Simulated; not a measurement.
# BaMg4Ge3, r2SCAN: a self-consistent calculation at fixed positions

Program: an electronic-structure code (development build), plane waves with its own PAW datasets. The cell is a slab in vacuum. It was generated, and needn't be a real material.

## Input

Lengths are in Å, energies in eV and positions fractional. Keys for the starting density, mixing and convergence are left out.

```yaml
crystal:
  lattice:
    - [8.364088, 0.0, 0.0]
    - [0.127475, 4.767303, 0.0]
    - [0.0, 0.0, 14.658161]
  atoms:
    - { symbol: Ba, position: [0.020162, 0.992931, 0.233729] }
    - { symbol: Mg, position: [0.338137, 0.490939, 0.238899] }
    - { symbol: Mg, position: [0.322873, 0.992114, 0.077311] }
    - { symbol: Mg, position: [0.698531, 0.487188, 0.237716] }
    - { symbol: Mg, position: [0.688877, 0.991429, 0.079247] }
    - { symbol: Ge, position: [0.516355, 0.993871, 0.237197] }
    - { symbol: Ge, position: [0.159643, 0.499382, 0.079899] }
    - { symbol: Ge, position: [0.85565, 0.487053, 0.0837] }
kpoints:
  mp_grid: { grid: [2, 4, 1], shift: [0.5, 0.0, 0.0] }
magnetization:
  spin_polarized: false
scf:
  occupations: { method: gaussian, width: 0.0354 }
  lower_state_search: "off"
hamiltonian:
  pseudopotentials: { kind: paw }
  xc: r2scan
basis:
  ecutwfc: 500
```

## Result

- Free energy: -26577.7954 eV per cell, -3322.2244 eV per atom (its zero depends on the PAW datasets)
- Energy extrapolated to zero smearing: -26577.7919 eV per cell
- Valence electrons: 92
- k-points at the start of the run: 4
- Spin: not polarised

Electrons near each atom are the smooth valence density's integral over a sphere (radii in Å: Ba 1.40, Mg 1.40, Ge 1.40). The spheres may overlap, only waves up to 11 Å⁻¹ are summed, and the values aren't ionic charges.

| Atom | Electrons |
|---|---|
| Ba 1 | 7.36 |
| Mg 2 | 8.86 |
| Mg 3 | 8.82 |
| Mg 4 | 8.90 |
| Mg 5 | 8.84 |
| Ge 6 | 12.88 |
| Ge 7 | 12.88 |
| Ge 8 | 12.92 |

Long-wave Fourier components of the smooth valence density, as the integral over the cell of the density times exp(-iG·r), in electrons:

| h k l | d, Å | Re | Im |
|---|---|---|---|
| 0 0 1 | 14.658 | 44.8 | -65.3 |
| 1 0 0 | 8.361 | -5.14 | 0.77 |
| 0 0 2 | 7.329 | -15.4 | -44.2 |
| 1 0 1 | 7.263 | 7.27 | 8.60 |
| 1 0 -1 | 7.263 | 4.63 | -9.50 |
| 1 0 2 | 5.511 | 16.5 | -6.86 |
| 1 0 -2 | 5.511 | 16.0 | 2.84 |
| 0 0 3 | 4.886 | -6.62 | -6.48 |
| 0 1 0 | 4.767 | -5.83 | -0.57 |
| 0 1 1 | 4.534 | -6.27 | 2.36 |
| 0 1 -1 | 4.534 | -5.24 | -2.65 |
| 1 0 3 | 4.218 | 0.64 | -20.3 |
| 1 0 -3 | 4.218 | 3.71 | 17.6 |
| 1 1 0 | 4.190 | -18.1 | -0.06 |

This state isn't known to be the ground state.
